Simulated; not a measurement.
# LuS2Sb, PBE0 with spin-orbit coupling: a self-consistent calculation at fixed positions

Program: an electronic-structure code (development build), plane waves with its own PAW datasets. The cell is a known structure type with other elements put in, then strained and with its atoms displaced. It was generated, and needn't be a real material.

## Input

Lengths are in Å, energies in eV and positions fractional. Keys for the starting density, mixing and convergence are left out.

```yaml
crystal:
  lattice:
    - [2.015037, 3.492958, -0.004839]
    - [-2.016265, 3.493667, -0.013617]
    - [0.015243, -2.346877, 6.771723]
  atoms:
    - { symbol: Lu, position: [0.067381, 0.913485, 0.005331] }
    - { symbol: S, position: [0.307754, 0.214363, 0.749325] }
    - { symbol: S, position: [0.76687, 0.699222, 0.199754] }
    - { symbol: Sb, position: [0.512904, 0.503365, 0.527452] }
kpoints:
  mp_grid: { grid: [3, 3, 2], shift: [0, 0, 0] }
magnetization:
  noncollinear: true
  spin_orbit: true
scf:
  occupations: { method: fermi_dirac, width: 0.0154 }
hamiltonian:
  pseudopotentials: { kind: paw_fr }
  xc: pbe0
basis:
  ecutwfc: 420
```

## Result

The hybrid ran on the mesh above. Its free energy and density were then corrected to a 5×5×3 mesh, by adding the change that a PBE run showed between the two meshes.

- Free energy: -23025.2617 eV per cell, -5756.3154 eV per atom (its zero depends on the PAW datasets)
- Valence electrons: 52
- k-points at the start of the run: 10
- Spin: spinor wavefunctions, with every site's spin moment under 0.01 μB

Electrons near each atom are the smooth valence density's integral over a sphere (radii in Å: Lu 1.40, S 1.32, Sb 1.40). The spheres may overlap, only waves up to 11 Å⁻¹ are summed, and the values aren't ionic charges.

| Atom | Electrons |
|---|---|
| Lu 1 | 22.77 |
| S 2 | 5.37 |
| S 3 | 5.42 |
| Sb 4 | 12.88 |

Long-wave Fourier components of the smooth valence density, as its integral over the cell times exp(-iG·r), in electrons:

| h k l | d, Å | Re | Im |
|---|---|---|---|
| 0 0 1 | 6.766 | 11.3 | 1.75 |
| 1 1 -1 | 3.446 | 8.51 | 2.03 |
| 1 0 0 | 3.441 | 6.25 | -6.44 |
| 0 1 0 | 3.438 | 5.59 | 9.74 |
| 0 0 2 | 3.383 | 21.6 | -6.42 |
| 0 1 -1 | 3.309 | 18.4 | 10.7 |
| 1 0 -1 | 3.300 | 20.4 | -3.59 |
| 1 1 0 | 3.298 | 21.3 | 0.98 |
| 1 1 -2 | 2.885 | 29.5 | 3.76 |
| 1 0 1 | 2.878 | 27.8 | -9.78 |
| 0 1 1 | 2.868 | 27.3 | 8.54 |
| 0 1 -2 | 2.656 | 4.37 | 6.71 |
| 1 0 -2 | 2.645 | 6.56 | -7.16 |
| 1 1 1 | 2.641 | 6.82 | 3.24 |

This state isn't known to be the ground state.
